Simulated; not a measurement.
# Se2K3NaO8, a composed functional: a self-consistent calculation at fixed positions

Program: an electronic-structure code (development build), plane waves with its own PAW datasets. The cell is strained, with displaced atoms. It was generated, and needn't be a real material.

## Input

Lengths are in Å, energies in eV and positions fractional. Keys for the starting density, mixing and convergence are left out.

```yaml
crystal:
  lattice:
    - [5.95543, -0.053241, -0.100232]
    - [-3.023823, 5.134617, 0.024784]
    - [-0.128166, -0.037403, 7.744311]
  atoms:
    - { symbol: Se, position: [0.311122, 0.652844, 0.278232] }
    - { symbol: Se, position: [0.673791, 0.344989, 0.725549] }
    - { symbol: K, position: [0.332646, 0.669641, 0.824667] }
    - { symbol: K, position: [0.668363, 0.325703, 0.179822] }
    - { symbol: K, position: [0.005714, 0.009943, 0.493512] }
    - { symbol: Na, position: [0.012335, 0.011634, 0.997561] }
    - { symbol: O, position: [0.340664, 0.686281, 0.486099] }
    - { symbol: O, position: [0.673924, 0.331914, 0.519884] }
    - { symbol: O, position: [0.185328, 0.363336, 0.199389] }
    - { symbol: O, position: [0.631517, 0.829563, 0.200603] }
    - { symbol: O, position: [0.189408, 0.811272, 0.19399] }
    - { symbol: O, position: [0.376596, 0.185599, 0.803763] }
    - { symbol: O, position: [0.827677, 0.629964, 0.799589] }
    - { symbol: O, position: [0.812896, 0.191649, 0.8019] }
kpoints:
  mp_grid: { grid: [4, 4, 3], shift: [0.5, 0.5, 0.5] }
magnetization:
  spin_polarized: false
scf:
  occupations: { method: cold, width: 0.1834 }
  lower_state_search: "off"
hamiltonian:
  pseudopotentials: { kind: paw }
  xc: { exchange: b88, correlation: lyp }
basis:
  ecutwfc: 420
```

## Result

- Free energy: -21633.4546 eV per cell, -1545.2468 eV per atom (its zero depends on the PAW datasets)
- Energy extrapolated to zero smearing: -21633.4546 eV per cell
- Valence electrons: 116
- k-points at the start of the run: 24
- Spin: not polarised

Electrons near each atom are the smooth valence density's integral over a sphere (radii in Å: Se 1.40, K 1.40, Na 1.40, O 0.95). The spheres may overlap, only waves up to 11 Å⁻¹ are summed, and the values aren't ionic charges.

| Atom | Electrons |
|---|---|
| Se 1 | 18.50 |
| Se 2 | 19.02 |
| K 3 | 7.82 |
| K 4 | 7.83 |
| K 5 | 7.80 |
| Na 6 | 8.27 |
| O 7 | 5.80 |
| O 8 | 5.84 |
| O 9 | 5.85 |
| O 10 | 5.68 |
| O 11 | 5.88 |
| O 12 | 5.79 |
| O 13 | 5.92 |
| O 14 | 5.85 |

Long-wave Fourier components of the smooth valence density, as its integral over the cell times exp(-iG·r), in electrons:

| h k l | d, Å | Re | Im |
|---|---|---|---|
| 0 0 1 | 7.741 | 2.18 | 0.00 |
| 1 -1 0 | 5.184 | -12.5 | -0.48 |
| 0 1 0 | 5.107 | -10.2 | -1.33 |
| 1 0 0 | 5.103 | -7.57 | -1.03 |
| 1 -1 -1 | 4.356 | -18.5 | -0.69 |
| 1 0 -1 | 4.328 | 29.9 | 0.31 |
| 0 1 -1 | 4.283 | -16.1 | 0.32 |
| 1 -1 1 | 4.260 | 30.0 | 0.00 |
| 0 1 1 | 4.243 | 27.8 | -1.68 |
| 1 0 1 | 4.196 | -18.6 | -1.49 |
| 0 0 2 | 3.870 | -31.3 | 1.08 |
| 1 -1 -2 | 3.138 | 28.9 | 0.37 |
| 1 0 -2 | 3.135 | 9.22 | -1.40 |
| 0 1 -2 | 3.100 | 29.7 | 0.11 |

This state isn't known to be the ground state.
